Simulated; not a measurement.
# Ni2S2Tl, r2SCAN: a self-consistent calculation at fixed positions

Program: an electronic-structure code (development build), plane waves with its own PAW datasets. The cell matches entry 1538745 of the Crystallography Open Database, at 1.024 times its volume per atom.

## Input

Lengths are in Å, energies in eV and positions fractional. Keys for the starting density, mixing and convergence are left out.

```yaml
crystal:
  lattice:
    - [-1.91084513, 1.91084513, 6.43499268]
    - [1.91084513, -1.91084513, 6.43499268]
    - [1.91084513, 1.91084513, -6.43499268]
  atoms:
    - { symbol: Ni, position: [0.75, 0.25, 0.5] }
    - { symbol: Ni, position: [0.25, 0.75, 0.5] }
    - { symbol: S, position: [0.36, 0.36, 0.0] }
    - { symbol: S, position: [0.64, 0.64, 0.0] }
    - { symbol: Tl, position: [0.0, 0.0, 0.0] }
kpoints:
  mp_grid: { grid: [5, 5, 7], shift: [0.5, 0.5, 0.0] }
magnetization:
  spin_polarized: false
scf:
  occupations: { method: fermi_dirac }
  lower_state_search: "off"
hamiltonian:
  pseudopotentials: { kind: paw }
  xc: r2scan
basis:
  ecutwfc: 500
```

## Result

- Free energy: -24962.2360 eV per cell, -4992.4472 eV per atom (its zero depends on the PAW datasets)
- Energy extrapolated to zero smearing: -24962.1263 eV per cell
- Valence electrons: 61
- k-points at the start of the run: 54
- Spin: not polarised

Electrons near each atom are the smooth valence density's integral over a sphere (radii in Å: Ni 1.38, S 1.32, Tl 1.40). The spheres may overlap, only waves up to 11 Å⁻¹ are summed, and the values aren't ionic charges.

| Atom | Electrons |
|---|---|
| Ni 1 | 17.64 |
| Ni 2 | 17.64 |
| S 3 | 5.35 |
| S 4 | 5.35 |
| Tl 5 | 11.21 |

Long-wave Fourier components of the smooth valence density, as its integral over the cell times exp(-iG·r), in electrons:

| h k l | d, Å | Re | Im |
|---|---|---|---|
| 1 1 -1 | 6.435 | -24.4 | 0.00 |
| 0 1 0 | 3.664 | 3.89 | 0.00 |
| 0 1 -1 | 3.664 | 3.89 | 0.00 |
| 1 0 0 | 3.664 | 3.89 | 0.00 |
| 1 0 -1 | 3.664 | 3.89 | 0.00 |
| 2 2 -2 | 3.217 | 30.1 | 0.00 |
| 1 2 -2 | 2.854 | 10.7 | 0.00 |
| 1 2 -1 | 2.854 | 10.7 | 0.00 |
| 2 1 -2 | 2.854 | 10.7 | 0.00 |
| 2 1 -1 | 2.854 | 10.7 | 0.00 |
| 0 0 1 | 2.702 | -15.4 | 0.00 |
| 1 -1 0 | 2.702 | -15.4 | 0.00 |
| 0 2 -1 | 2.492 | 29.5 | 0.00 |
| 1 1 0 | 2.492 | 29.5 | 0.00 |

This state isn't known to be the ground state.
